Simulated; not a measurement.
# Br2O6Li2, r2SCAN with spin-orbit coupling: a self-consistent calculation at fixed positions

Program: an electronic-structure code (development build), plane waves with its own PAW datasets. The cell is a known structure type with other elements put in, at an estimated volume. It was generated, and needn't be a real material.

## Input

Lengths are in Å, energies in eV and positions fractional. Keys for the starting density, mixing and convergence are left out.

```yaml
crystal:
  lattice:
    - [2.60331, 4.509062, 0.0]
    - [-2.60331, 4.509062, 0.0]
    - [0.0, 0.0, 4.915148]
  atoms:
    - { symbol: Br, position: [0.3333, 0.3334, 0.25] }
    - { symbol: Br, position: [0.6666, 0.6667, 0.75] }
    - { symbol: O, position: [0.33, 0.67, 0.0] }
    - { symbol: O, position: [0.33, 0.0, 0.5] }
    - { symbol: O, position: [0.0, 0.33, 0.0] }
    - { symbol: O, position: [0.67, 0.33, 0.5] }
    - { symbol: O, position: [0.67, 0.0, 0.0] }
    - { symbol: O, position: [0.0, 0.67, 0.5] }
    - { symbol: Li, position: [0.0, 0.0, 0.25] }
    - { symbol: Li, position: [0.0, 0.0, 0.75] }
kpoints:
  mp_grid: { grid: [4, 4, 4], shift: [0.0, 0.0, 0.5] }
magnetization:
  noncollinear: true
  spin_orbit: true
scf:
  occupations: { method: cold, width: 0.2386 }
hamiltonian:
  pseudopotentials: { kind: paw_fr }
  xc: r2scan
basis:
  ecutwfc: 500
```

## Result

- Free energy: -9384.6905 eV per cell, -938.4690 eV per atom (its zero depends on the PAW datasets)
- Energy extrapolated to zero smearing: -9384.6905 eV per cell
- Valence electrons: 56
- k-points at the start of the run: 20
- Spin: spinor wavefunctions, with every site's spin moment under 0.01 μB

Electrons near each atom are the smooth valence density's integral over a sphere (radii in Å: Br 1.40, O 0.95, Li 1.40). The spheres may overlap, only waves up to 11 Å⁻¹ are summed, and the values aren't ionic charges.

| Atom | Electrons |
|---|---|
| Br 1 | 5.92 |
| Br 2 | 5.92 |
| O 3 | 5.49 |
| O 4 | 5.49 |
| O 5 | 5.49 |
| O 6 | 5.49 |
| O 7 | 5.49 |
| O 8 | 5.49 |
| Li 9 | 3.30 |
| Li 10 | 3.30 |

Long-wave Fourier components of the smooth valence density, as the integral over the cell of the density times exp(-iG·r), in electrons:

| h k l | d, Å | Re | Im |
|---|---|---|---|
| 0 1 0 | 4.509 | 0.62 | 0.00 |
| 1 0 0 | 4.509 | 0.62 | 0.00 |
| 1 1 0 | 4.509 | 0.62 | 0.00 |
| 0 1 1 | 3.323 | -4.91 | 0.00 |
| 0 1 -1 | 3.323 | 4.91 | 0.00 |
| 1 0 1 | 3.323 | -4.91 | 0.00 |
| 1 0 -1 | 3.323 | 4.91 | 0.00 |
| 1 1 1 | 3.323 | 4.91 | 0.00 |
| 1 1 -1 | 3.323 | -4.91 | 0.00 |
| 1 -1 0 | 2.603 | -4.74 | 0.00 |
| 1 2 0 | 2.603 | -4.74 | 0.00 |
| 2 1 0 | 2.603 | -4.74 | 0.00 |
| 0 0 2 | 2.458 | 15.9 | 0.00 |
| 1 -1 1 | 2.300 | 0.00 | 18.3 |

This state isn't known to be the ground state.
